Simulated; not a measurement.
# NaO3Ir2, r2SCAN: a self-consistent calculation at fixed positions

Program: an electronic-structure code (development build), plane waves with its own PAW datasets. The cell is a known structure type with other elements put in, at an estimated volume. It was generated, and needn't be a real material.

## Input

Lengths are in Å, energies in eV and positions fractional. Keys for the starting density, mixing and convergence are left out.

```yaml
crystal:
  lattice:
    - [3.141923, 0.0, 0.0]
    - [-1.570961, 2.720986, 0.0]
    - [0.0, 0.0, 8.020307]
  atoms:
    - { symbol: Na, position: [0.0, 0.0, 0.5] }
    - { symbol: O, position: [0.33333, 0.66667, 0.665] }
    - { symbol: O, position: [0.66667, 0.33333, 0.335] }
    - { symbol: O, position: [0.0, 0.0, 0.0] }
    - { symbol: Ir, position: [0.33333, 0.66667, 0.1647] }
    - { symbol: Ir, position: [0.66667, 0.33333, 0.8353] }
kpoints:
  mp_grid: { grid: [7, 7, 3], shift: [0.0, 0.0, 0.5] }
magnetization:
  spin_polarized: false
scf:
  occupations: { method: cold, width: 0.2425 }
  lower_state_search: "off"
hamiltonian:
  pseudopotentials: { kind: paw }
  xc: r2scan
basis:
  ecutwfc: 500
```

## Result

- Free energy: -27084.8328 eV per cell, -4514.1388 eV per atom (its zero depends on the PAW datasets)
- Energy extrapolated to zero smearing: -27084.8230 eV per cell
- Valence electrons: 61
- k-points at the start of the run: 20
- Spin: not polarised

Electrons near each atom are the smooth valence density's integral over a sphere (radii in Å: Na 1.40, O 0.95, Ir 1.40). The spheres may overlap, only waves up to 11 Å⁻¹ are summed, and the values aren't ionic charges.

| Atom | Electrons |
|---|---|
| Na 1 | 8.71 |
| O 2 | 5.58 |
| O 3 | 5.58 |
| O 4 | 5.67 |
| Ir 5 | 15.72 |
| Ir 6 | 15.72 |

Long-wave Fourier components of the smooth valence density, as its integral over the cell times exp(-iG·r), in electrons:

| h k l | d, Å | Re | Im |
|---|---|---|---|
| 0 0 1 | 8.020 | 7.26 | 0.00 |
| 0 0 2 | 4.010 | -4.30 | 0.00 |
| 1 0 0 | 2.721 | -2.62 | 0.00 |
| 1 -1 0 | 2.721 | -2.62 | 0.00 |
| 0 1 0 | 2.721 | -2.62 | 0.00 |
| 0 0 3 | 2.673 | -11.8 | 0.00 |
| 1 0 1 | 2.577 | -11.3 | 0.00 |
| 1 0 -1 | 2.577 | 2.02 | 0.00 |
| 1 -1 1 | 2.577 | 2.02 | 0.00 |
| 1 -1 -1 | 2.577 | -11.3 | 0.00 |
| 0 1 1 | 2.577 | 2.02 | 0.00 |
| 0 1 -1 | 2.577 | -11.3 | 0.00 |
| 1 0 2 | 2.252 | -1.76 | 0.00 |
| 1 0 -2 | 2.252 | 30.1 | 0.00 |

This state isn't known to be the ground state.
